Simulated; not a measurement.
# OsO3Ca, PBEsol +U with spin-orbit coupling: a self-consistent calculation at fixed positions

Program: an electronic-structure code (development build), plane waves with its own PAW datasets. The cell is a known structure type with other elements put in, at an estimated volume. It was generated, and needn't be a real material.

## Input

Lengths are in Å, energies in eV and positions fractional. Keys for the starting density, mixing and convergence are left out.

```yaml
crystal:
  lattice:
    - [4.07947912, 0.0, 0.0]
    - [0.0, 4.07947912, 0.0]
    - [0.0, 0.0, 4.07947912]
  atoms:
    - { symbol: Os, position: [0.0, 0.0, 0.0] }
    - { symbol: O, position: [0.5, 0.0, 0.0] }
    - { symbol: O, position: [0.0, 0.5, 0.0] }
    - { symbol: O, position: [0.0, 0.0, 0.5] }
    - { symbol: Ca, position: [0.5, 0.5, 0.5] }
kpoints:
  mp_grid: { grid: [5, 5, 5], shift: [0.0, 0.0, 0.0] }
magnetization:
  noncollinear: true
  spin_orbit: true
scf:
  occupations: { method: fermi_dirac, width: 0.0603 }
hamiltonian:
  pseudopotentials: { kind: paw_fr }
  xc: pbesol
  hubbard:
    projectors: all-electron-ortho-atomic
    sites: [{ species: Os, l: d, u_eff: 2.35 }]
basis:
  ecutwfc: 420
```

## Result

- Free energy: -14754.1016 eV per cell, -2950.8203 eV per atom (its zero depends on the PAW datasets)
- Energy extrapolated to zero smearing: -14754.0891 eV per cell
- Valence electrons: 44
- k-points at the start of the run: 10
- Spin: spinor wavefunctions, with every site's spin moment under 0.01 μB

Electrons near each atom are the smooth valence density's integral over a sphere (radii in Å: Os 1.40, O 0.95, Ca 1.40). The spheres may overlap, only waves up to 11 Å⁻¹ are summed, and the values aren't ionic charges.

| Atom | Electrons |
|---|---|
| Os 1 | 15.05 |
| O 2 | 5.65 |
| O 3 | 5.65 |
| O 4 | 5.65 |
| Ca 5 | 8.23 |

Eigenvalues of the Hubbard occupation matrices (spin and orbital together):

- Os 1 5d: 0.35 0.35 0.35 0.35 0.52 0.52 0.92 0.92 0.92 0.92

Long-wave Fourier components of the smooth valence density, as its integral over the cell times exp(-iG·r), in electrons:

| h k l | d, Å | Re | Im |
|---|---|---|---|
| 0 0 1 | 4.080 | 9.66 | 0.00 |
| 0 1 0 | 4.080 | 9.66 | 0.00 |
| 1 0 0 | 4.080 | 9.66 | 0.00 |
| 0 1 1 | 2.885 | 9.56 | 0.00 |
| 0 1 -1 | 2.885 | 9.56 | 0.00 |
| 1 0 1 | 2.885 | 9.56 | 0.00 |
| 1 0 -1 | 2.885 | 9.56 | 0.00 |
| 1 1 0 | 2.885 | 9.56 | 0.00 |
| 1 -1 0 | 2.885 | 9.56 | 0.00 |
| 1 1 1 | 2.355 | -8.63 | 0.00 |
| 1 1 -1 | 2.355 | -8.63 | 0.00 |
| 1 -1 1 | 2.355 | -8.63 | 0.00 |
| 1 -1 -1 | 2.355 | -8.63 | 0.00 |
| 0 0 2 | 2.040 | 18.1 | 0.00 |

A later search on this cell and these settings reached a state 7.9 meV per atom lower, so the state above isn't the ground state.
